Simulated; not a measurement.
# Ag6Se4Rb2, PBE: a self-consistent calculation at fixed positions

Program: an electronic-structure code (development build), plane waves with its own PAW datasets. The cell is disordered. It was generated, and needn't be a real material.

## Input

Lengths are in Å, energies in eV and positions fractional. Keys for the starting density, mixing and convergence are left out.

```yaml
crystal:
  lattice:
    - [6.41217, -0.130237, 0.211132]
    - [-0.313896, 5.594105, -0.904123]
    - [-1.094655, -0.493004, 8.900493]
  atoms:
    - { symbol: Ag, position: [0.991705, 0.530608, 0.815007] }
    - { symbol: Ag, position: [0.062967, 0.959822, 0.062234] }
    - { symbol: Se, position: [0.477663, 0.516501, 0.782903] }
    - { symbol: Se, position: [0.697287, 0.292022, 0.579057] }
    - { symbol: Ag, position: [0.532526, 0.993419, 0.934956] }
    - { symbol: Ag, position: [0.475699, 0.831279, 0.219471] }
    - { symbol: Ag, position: [0.470062, 0.35255, 0.286819] }
    - { symbol: Ag, position: [0.671978, 0.763442, 0.521991] }
    - { symbol: Se, position: [0.293093, 0.37442, 0.999583] }
    - { symbol: Se, position: [0.887091, 0.03889, 0.788218] }
    - { symbol: Rb, position: [0.180709, 0.12035, 0.527561] }
    - { symbol: Rb, position: [0.976884, 0.514891, 0.255098] }
kpoints:
  mp_grid: { grid: [3, 3, 2], shift: [0.5, 0.0, 0.0] }
magnetization:
  spin_polarized: false
scf:
  occupations: { method: fermi_dirac }
  lower_state_search: "off"
hamiltonian:
  pseudopotentials: { kind: paw }
  xc: pbe
basis:
  ecutwfc: 420
```

## Result

- Free energy: -73953.7328 eV per cell, -6162.8111 eV per atom (its zero depends on the PAW datasets)
- Energy extrapolated to zero smearing: -73953.6595 eV per cell
- Valence electrons: 196
- k-points at the start of the run: 10
- Spin: not polarised

Electrons near each atom are the smooth valence density's integral over a sphere (radii in Å: Ag 1.40, Se 1.40, Rb 1.40). The spheres may overlap, only waves up to 11 Å⁻¹ are summed, and the values aren't ionic charges.

| Atom | Electrons |
|---|---|
| Ag 1 | 17.94 |
| Ag 2 | 17.93 |
| Se 3 | 14.90 |
| Se 4 | 14.91 |
| Ag 5 | 17.92 |
| Ag 6 | 17.94 |
| Ag 7 | 17.97 |
| Ag 8 | 17.94 |
| Se 9 | 14.93 |
| Se 10 | 14.94 |
| Rb 11 | 7.50 |
| Rb 12 | 7.49 |

Long-wave Fourier components of the smooth valence density, as its integral over the cell times exp(-iG·r), in electrons:

| h k l | d, Å | Re | Im |
|---|---|---|---|
| 0 0 1 | 8.739 | 22.3 | 14.4 |
| 1 0 0 | 6.359 | -27.6 | 8.75 |
| 0 1 0 | 5.526 | 0.32 | -3.73 |
| 1 0 -1 | 5.426 | 34.4 | -56.4 |
| 0 1 -1 | 5.200 | 7.86 | 8.31 |
| 1 0 1 | 4.898 | -11.7 | -11.6 |
| 1 -1 0 | 4.397 | 18.0 | 10.2 |
| 0 0 2 | 4.370 | -6.13 | 7.34 |
| 0 1 1 | 4.276 | 20.9 | -6.24 |
| 1 -1 1 | 4.089 | -16.9 | 4.72 |
| 1 1 0 | 3.977 | -4.03 | 8.25 |
| 1 1 -1 | 3.965 | 4.55 | 11.6 |
| 0 1 -2 | 3.852 | 27.8 | 10.9 |
| 1 0 -2 | 3.796 | 1.44 | 4.32 |

This state isn't known to be the ground state.
